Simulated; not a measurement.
# Cs2I4H6, r2SCAN: a self-consistent calculation at fixed positions

Program: an electronic-structure code (development build), plane waves with its own PAW datasets. The cell is a known structure type with other elements put in, at an estimated volume. It was generated, and needn't be a real material.

## Input

Lengths are in Å, energies in eV and positions fractional. Keys for the starting density, mixing and convergence are left out.

```yaml
crystal:
  lattice:
    - [0.0, 5.401509, 0.0]
    - [5.401509, 0.0, 0.0]
    - [2.700754, 2.700754, -9.534115]
  atoms:
    - { symbol: Cs, position: [0.875, 0.125, 0.75] }
    - { symbol: Cs, position: [0.125, 0.875, 0.25] }
    - { symbol: I, position: [0.706, 0.456, 0.088] }
    - { symbol: I, position: [0.456, 0.706, 0.588] }
    - { symbol: I, position: [0.294, 0.544, 0.912] }
    - { symbol: I, position: [0.544, 0.294, 0.412] }
    - { symbol: H, position: [0.625, 0.375, 0.25] }
    - { symbol: H, position: [0.375, 0.625, 0.75] }
    - { symbol: H, position: [0.5, 0.5, 0.0] }
    - { symbol: H, position: [0.5, 0.0, 0.5] }
    - { symbol: H, position: [0.0, 0.5, 0.0] }
    - { symbol: H, position: [0.5, 0.5, 0.5] }
kpoints:
  mp_grid: { grid: [4, 4, 2], shift: [0.5, 0.5, 0.5] }
magnetization:
  spin_polarized: false
scf:
  occupations: { method: fermi_dirac }
  lower_state_search: "off"
hamiltonian:
  pseudopotentials: { kind: paw }
  xc: r2scan
basis:
  ecutwfc: 500
```

## Result

- Free energy: -41560.6744 eV per cell, -3463.3895 eV per atom (its zero depends on the PAW datasets)
- Energy extrapolated to zero smearing: -41560.6306 eV per cell
- Valence electrons: 92
- k-points at the start of the run: 10
- Spin: not polarised

Electrons near each atom are the smooth valence density's integral over a sphere (radii in Å: Cs 1.40, I 1.40, H 0.66). The spheres may overlap, only waves up to 11 Å⁻¹ are summed, and the values aren't ionic charges.

| Atom | Electrons |
|---|---|
| Cs 1 | 6.68 |
| Cs 2 | 6.68 |
| I 3 | 15.72 |
| I 4 | 15.72 |
| I 5 | 15.72 |
| I 6 | 15.72 |
| H 7 | 0.97 |
| H 8 | 0.97 |
| H 9 | 0.91 |
| H 10 | 0.91 |
| H 11 | 0.91 |
| H 12 | 0.91 |

Long-wave Fourier components of the smooth valence density, as its integral over the cell times exp(-iG·r), in electrons:

| h k l | d, Å | Re | Im |
|---|---|---|---|
| 0 1 0 | 5.197 | -28.9 | 0.00 |
| 1 0 0 | 5.197 | -28.9 | 0.00 |
| 0 1 1 | 5.197 | -28.9 | 0.00 |
| 1 0 1 | 5.197 | 28.9 | 0.00 |
| 0 0 2 | 4.767 | 14.6 | 0.00 |
| 0 1 -1 | 4.116 | -5.73 | 0.00 |
| 1 0 -1 | 4.116 | 5.73 | 0.00 |
| 0 1 2 | 4.116 | -5.73 | 0.00 |
| 1 0 2 | 4.116 | -5.73 | 0.00 |
| 1 -1 1 | 3.546 | -33.2 | 0.00 |
| 1 -1 -1 | 3.546 | 33.2 | 0.00 |
| 1 1 0 | 3.546 | 33.2 | 0.00 |
| 1 1 2 | 3.546 | -33.3 | 0.00 |
| 0 1 3 | 3.115 | -29.3 | 0.00 |

This state isn't known to be the ground state.
